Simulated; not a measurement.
# Pr4Au2P4O2, a composed functional: a self-consistent calculation at fixed positions

Program: an electronic-structure code (development build), plane waves with its own PAW datasets. The cell is a slab in vacuum. It was generated, and needn't be a real material.

## Input

Lengths are in Å, energies in eV and positions fractional. Keys for the starting density, mixing and convergence are left out.

```yaml
crystal:
  lattice:
    - [11.524159, 0.0, 0.0]
    - [-0.192124, 4.302833, 0.0]
    - [0.0, 0.0, 14.115333]
  atoms:
    - { symbol: Pr, position: [0.667277, 0.794776, 0.010704] }
    - { symbol: Pr, position: [0.927055, 0.832514, 0.269463] }
    - { symbol: Pr, position: [0.133499, 0.310105, 0.103567] }
    - { symbol: Pr, position: [0.46728, 0.326238, 0.182179] }
    - { symbol: Au, position: [0.385849, 0.868286, 0.342245] }
    - { symbol: Au, position: [0.714417, 0.334105, 0.284215] }
    - { symbol: P, position: [0.650563, 0.826352, 0.225946] }
    - { symbol: P, position: [0.947776, 0.818128, 0.05115] }
    - { symbol: P, position: [0.23765, 0.799878, 0.201729] }
    - { symbol: P, position: [0.348604, 0.794289, 0.068415] }
    - { symbol: O, position: [0.015553, 0.313442, 0.245136] }
    - { symbol: O, position: [0.579, 0.298197, 0.03842] }
kpoints:
  mp_grid: { grid: [2, 4, 1], shift: [0.5, 0.0, 0.0] }
magnetization:
  spin_polarized: false
scf:
  occupations: { method: fermi_dirac }
  lower_state_search: standard
hamiltonian:
  pseudopotentials: { kind: paw }
  xc: { exchange: r2scan, correlation: pbesol }
basis:
  ecutwfc: 500
```

## Result

- Free energy: -58380.1684 eV per cell, -4865.0140 eV per atom (its zero depends on the PAW datasets)
- Energy extrapolated to zero smearing: -58379.5429 eV per cell
- Valence electrons: 122
- k-points at the start of the run: 4
- Spin: not polarised

Electrons near each atom are the smooth valence density's integral over a sphere (radii in Å: Pr 1.40, Au 1.40, P 1.39, O 0.95). The spheres may overlap, only waves up to 11 Å⁻¹ are summed, and the values aren't ionic charges.

| Atom | Electrons |
|---|---|
| Pr 1 | 10.30 |
| Pr 2 | 10.31 |
| Pr 3 | 10.32 |
| Pr 4 | 10.31 |
| Au 5 | 17.74 |
| Au 6 | 17.93 |
| P 7 | 4.62 |
| P 8 | 4.24 |
| P 9 | 4.56 |
| P 10 | 4.46 |
| O 11 | 5.63 |
| O 12 | 5.63 |

Long-wave Fourier components of the smooth valence density, as its integral over the cell times exp(-iG·r), in electrons:

| h k l | d, Å | Re | Im |
|---|---|---|---|
| 0 0 1 | 14.115 | 28.8 | -86.0 |
| 1 0 0 | 11.513 | -16.7 | 9.10 |
| 1 0 1 | 8.921 | 3.71 | 12.7 |
| 1 0 -1 | 8.921 | -4.50 | -4.23 |
| 0 0 2 | 7.058 | -28.6 | -7.07 |
| 1 0 2 | 6.017 | -10.6 | -12.0 |
| 1 0 -2 | 6.017 | 3.06 | 2.80 |
| 2 0 0 | 5.756 | 1.99 | -1.12 |
| 2 0 1 | 5.330 | 10.2 | -23.9 |
| 2 0 -1 | 5.330 | -3.83 | -19.6 |
| 0 0 3 | 4.705 | 27.1 | 11.3 |
| 2 0 2 | 4.461 | -19.6 | -21.4 |
| 2 0 -2 | 4.461 | 18.4 | -6.82 |
| 1 0 3 | 4.355 | -31.3 | 20.6 |

This state isn't known to be the ground state.
